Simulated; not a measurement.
# Cs2CuCrO6, PBEsol +U: a self-consistent calculation at fixed positions

Program: an electronic-structure code (development build), plane waves with its own PAW datasets. The cell is a known structure type with other elements put in, at an estimated volume. It was generated, and needn't be a real material.

## Input

Lengths are in Å, energies in eV and positions fractional. Keys for the starting density, mixing and convergence are left out.

```yaml
crystal:
  lattice:
    - [0.0, 4.13531518, 4.13531518]
    - [4.13531518, 0.0, 4.13531518]
    - [4.13531518, 4.13531518, 0.0]
  atoms:
    - { symbol: Cs, position: [0.25, 0.25, 0.25], spin: 0.0 }
    - { symbol: Cs, position: [0.75, 0.75, 0.75], spin: 0.0 }
    - { symbol: Cu, position: [0.0, 0.0, 0.0], spin: 1.0 }
    - { symbol: Cr, position: [0.5, 0.5, 0.5], spin: 3.0 }
    - { symbol: O, position: [0.7395, 0.2605, 0.2605], spin: 0.0 }
    - { symbol: O, position: [0.2605, 0.7395, 0.2605], spin: 0.0 }
    - { symbol: O, position: [0.2605, 0.7395, 0.7395], spin: 0.0 }
    - { symbol: O, position: [0.7395, 0.2605, 0.7395], spin: 0.0 }
    - { symbol: O, position: [0.2605, 0.2605, 0.7395], spin: 0.0 }
    - { symbol: O, position: [0.7395, 0.7395, 0.2605], spin: 0.0 }
kpoints:
  mp_grid: { grid: [4, 4, 4], shift: [0.0, 0.0, 0.0] }
magnetization:
  spin_polarized: true
scf:
  occupations: { method: fermi_dirac }
hamiltonian:
  pseudopotentials: { kind: paw }
  xc: pbesol
  hubbard:
    projectors: all-electron-ortho-atomic
    sites:
      - { species: Cr, l: d, u_eff: 5.55 }
      - { species: Cu, l: d, u_eff: 1.03 }
      - { species: O, l: p, u_eff: 0.0 }
    v: [{ species: [Cr, O], l: [d, p], v: 1.57, r_cut: 2.377 }]
basis:
  ecutwfc: 420
```

## Result

- Free energy: -24464.1729 eV per cell, -2446.4173 eV per atom (its zero depends on the PAW datasets)
- Energy extrapolated to zero smearing: -24464.0375 eV per cell
- Valence electrons: 87
- k-points at the start of the run: 8
- Spin: collinear
- Total spin moment of the cell: about -3.0 μB

Electrons near each atom are the smooth valence density's integral over a sphere (radii in Å: Cs 1.40, Cu 1.40, Cr 1.40, O 0.95). The spheres may overlap, only waves up to 11 Å⁻¹ are summed, and the values aren't ionic charges. The spin moments are the program's own, from other spheres that don't overlap.

| Atom | Electrons | Spin moment, μB |
|---|---|---|
| Cs 1 | 6.74 | -0.10 |
| Cs 2 | 6.74 | -0.10 |
| Cu 3 | 18.32 | -0.64 |
| Cr 4 | 13.97 | 1.44 |
| O 5 | 5.45 | -0.58 |
| O 6 | 5.45 | -0.58 |
| O 7 | 5.45 | -0.58 |
| O 8 | 5.45 | -0.58 |
| O 9 | 5.45 | -0.58 |
| O 10 | 5.45 | -0.58 |

Long-wave Fourier components of the smooth valence density, as its integral over the cell times exp(-iG·r), in electrons:

| h k l | d, Å | Re | Im |
|---|---|---|---|
| 0 0 1 | 4.775 | 3.14 | 0.00 |
| 0 1 0 | 4.775 | 3.14 | 0.00 |
| 1 0 0 | 4.775 | 3.14 | 0.00 |
| 1 1 1 | 4.775 | 3.14 | 0.00 |
| 0 1 1 | 4.135 | 27.4 | 0.00 |
| 1 0 1 | 4.135 | 27.4 | 0.00 |
| 1 1 0 | 4.135 | 27.4 | 0.00 |
| 0 1 -1 | 2.924 | 20.3 | 0.00 |
| 1 0 -1 | 2.924 | 20.3 | 0.00 |
| 1 1 2 | 2.924 | 20.3 | 0.00 |
| 1 -1 0 | 2.924 | 20.3 | 0.00 |
| 1 2 1 | 2.924 | 20.3 | 0.00 |
| 2 1 1 | 2.924 | 20.3 | 0.00 |
| 1 1 -1 | 2.494 | 5.67 | 0.00 |

This state isn't known to be the ground state.
